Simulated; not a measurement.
# Mn4Ge2O8, r2SCAN: a self-consistent calculation at fixed positions

Program: an electronic-structure code (development build), plane waves with its own PAW datasets. The cell is disordered. It was generated, and needn't be a real material.

## Input

Lengths are in Å, energies in eV and positions fractional. Keys for the starting density, mixing and convergence are left out.

```yaml
crystal:
  lattice:
    - [4.622577, -0.914361, -0.741889]
    - [-0.698315, 6.144976, 0.588106]
    - [0.655107, -0.274359, 5.554418]
  atoms:
    - { symbol: Mn, position: [0.545538, 0.712593, 0.622816] }
    - { symbol: Mn, position: [0.9906, 0.348729, 0.408778] }
    - { symbol: Mn, position: [0.091176, 0.073768, 0.778958] }
    - { symbol: Mn, position: [0.711303, 0.272265, 0.971487] }
    - { symbol: Ge, position: [0.842443, 0.701653, 0.219196] }
    - { symbol: Ge, position: [0.258657, 0.068987, 0.245532] }
    - { symbol: O, position: [0.414576, 0.462898, 0.207654] }
    - { symbol: O, position: [0.145823, 0.750696, 0.935665] }
    - { symbol: O, position: [0.639576, 0.892633, 0.978516] }
    - { symbol: O, position: [0.354941, 0.428677, 0.896479] }
    - { symbol: O, position: [0.726503, 0.003878, 0.270774] }
    - { symbol: O, position: [0.075654, 0.515925, 0.757845] }
    - { symbol: O, position: [0.295561, 0.710065, 0.26796] }
    - { symbol: O, position: [0.131977, 0.809206, 0.522866] }
kpoints:
  mp_grid: { grid: [4, 3, 3], shift: [0.5, 0.5, 0.5] }
magnetization:
  spin_polarized: false
scf:
  occupations: { method: fermi_dirac }
  lower_state_search: "off"
hamiltonian:
  pseudopotentials: { kind: paw }
  xc: r2scan
basis:
  ecutwfc: 500
```

## Result

- Free energy: -28734.7095 eV per cell, -2052.4793 eV per atom (its zero depends on the PAW datasets)
- Energy extrapolated to zero smearing: -28734.4077 eV per cell
- Valence electrons: 136
- k-points at the start of the run: 18
- Spin: not polarised

Electrons near each atom are the smooth valence density's integral over a sphere (radii in Å: Mn 1.40, Ge 1.40, O 0.95). The spheres may overlap, only waves up to 11 Å⁻¹ are summed, and the values aren't ionic charges.

| Atom | Electrons |
|---|---|
| Mn 1 | 13.97 |
| Mn 2 | 14.21 |
| Mn 3 | 14.12 |
| Mn 4 | 14.15 |
| Ge 5 | 13.17 |
| Ge 6 | 12.88 |
| O 7 | 5.51 |
| O 8 | 5.49 |
| O 9 | 5.52 |
| O 10 | 5.48 |
| O 11 | 5.54 |
| O 12 | 5.48 |
| O 13 | 5.53 |
| O 14 | 5.57 |

Long-wave Fourier components of the smooth valence density, as the integral over the cell of the density times exp(-iG·r), in electrons:

| h k l | d, Å | Re | Im |
|---|---|---|---|
| 0 1 0 | 5.898 | 1.50 | 5.68 |
| 0 0 1 | 5.595 | 7.33 | -10.5 |
| 1 0 0 | 4.529 | 11.8 | -5.23 |
| 1 -1 0 | 4.299 | 3.52 | 5.83 |
| 0 1 1 | 4.108 | 5.26 | -10.9 |
| 0 1 -1 | 4.012 | 3.33 | -9.70 |
| 1 0 -1 | 3.560 | -12.3 | 8.27 |
| 1 0 1 | 3.482 | -4.03 | 7.66 |
| 1 -1 -1 | 3.475 | 9.46 | -16.5 |
| 1 -1 1 | 3.347 | -12.5 | -9.37 |
| 1 1 0 | 3.148 | 3.40 | -14.4 |
| 0 2 0 | 2.949 | -13.1 | -3.58 |
| 1 -2 0 | 2.924 | 10.9 | -19.0 |
| 0 0 2 | 2.798 | -17.0 | 9.47 |

This state isn't known to be the ground state. Spin polarisation was switched off, and a magnetic state may lie much lower.
